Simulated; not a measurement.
# AuF3Cs, PBE0: a self-consistent calculation at fixed positions

Program: an electronic-structure code (development build), plane waves with its own PAW datasets. The cell is a known structure type with other elements put in, at an estimated volume. It was generated, and needn't be a real material.

## Input

Lengths are in Å, energies in eV and positions fractional. Keys for the starting density, mixing and convergence are left out.

```yaml
crystal:
  lattice:
    - [4.775316, 0.0, 0.0]
    - [0.0, 4.775316, 0.0]
    - [0.0, 0.0, 4.775316]
  atoms:
    - { symbol: Au, position: [0.5, 0.5, 0.5] }
    - { symbol: F, position: [0.0, 0.5, 0.5] }
    - { symbol: F, position: [0.5, 0.0, 0.5] }
    - { symbol: F, position: [0.5, 0.5, 0.0] }
    - { symbol: Cs, position: [0.0, 0.0, 0.0] }
kpoints:
  mp_grid: { grid: [2, 2, 2], shift: [0, 0, 0] }
magnetization:
  spin_polarized: false
scf:
  occupations: { method: gaussian, width: 0.0758 }
hamiltonian:
  pseudopotentials: { kind: paw }
  xc: pbe0
basis:
  ecutwfc: 420
```

## Result

The hybrid ran on the mesh above. Its free energy and density were then corrected to a 4×4×4 mesh, by adding the change that a PBE run showed between the two meshes.

- Free energy: -21247.5725 eV per cell, -4249.5145 eV per atom (its zero depends on the PAW datasets)
- Valence electrons: 49
- k-points at the start of the run: 4
- Spin: not polarised

Electrons near each atom are the smooth valence density's integral over a sphere (radii in Å: Au 1.40, F 0.96, Cs 1.40). The spheres may overlap, only waves up to 11 Å⁻¹ are summed, and the values aren't ionic charges.

| Atom | Electrons |
|---|---|
| Au 1 | 17.33 |
| F 2 | 6.63 |
| F 3 | 6.63 |
| F 4 | 6.63 |
| Cs 5 | 6.68 |

Long-wave Fourier components of the smooth valence density, as its integral over the cell times exp(-iG·r), in electrons:

| h k l | d, Å | Re | Im |
|---|---|---|---|
| 0 0 1 | 4.775 | -16.2 | 0.00 |
| 0 1 0 | 4.775 | -16.2 | 0.00 |
| 1 0 0 | 4.775 | -16.2 | 0.00 |
| 0 1 1 | 3.377 | 10.6 | 0.00 |
| 0 1 -1 | 3.377 | 10.6 | 0.00 |
| 1 0 1 | 3.377 | 10.6 | 0.00 |
| 1 0 -1 | 3.377 | 10.6 | 0.00 |
| 1 1 0 | 3.377 | 10.6 | 0.00 |
| 1 -1 0 | 3.377 | 10.6 | 0.00 |
| 1 1 1 | 2.757 | 7.38 | 0.00 |
| 1 1 -1 | 2.757 | 7.38 | 0.00 |
| 1 -1 1 | 2.757 | 7.38 | 0.00 |
| 1 -1 -1 | 2.757 | 7.38 | 0.00 |
| 0 0 2 | 2.388 | 25.0 | 0.00 |

This state isn't known to be the ground state.
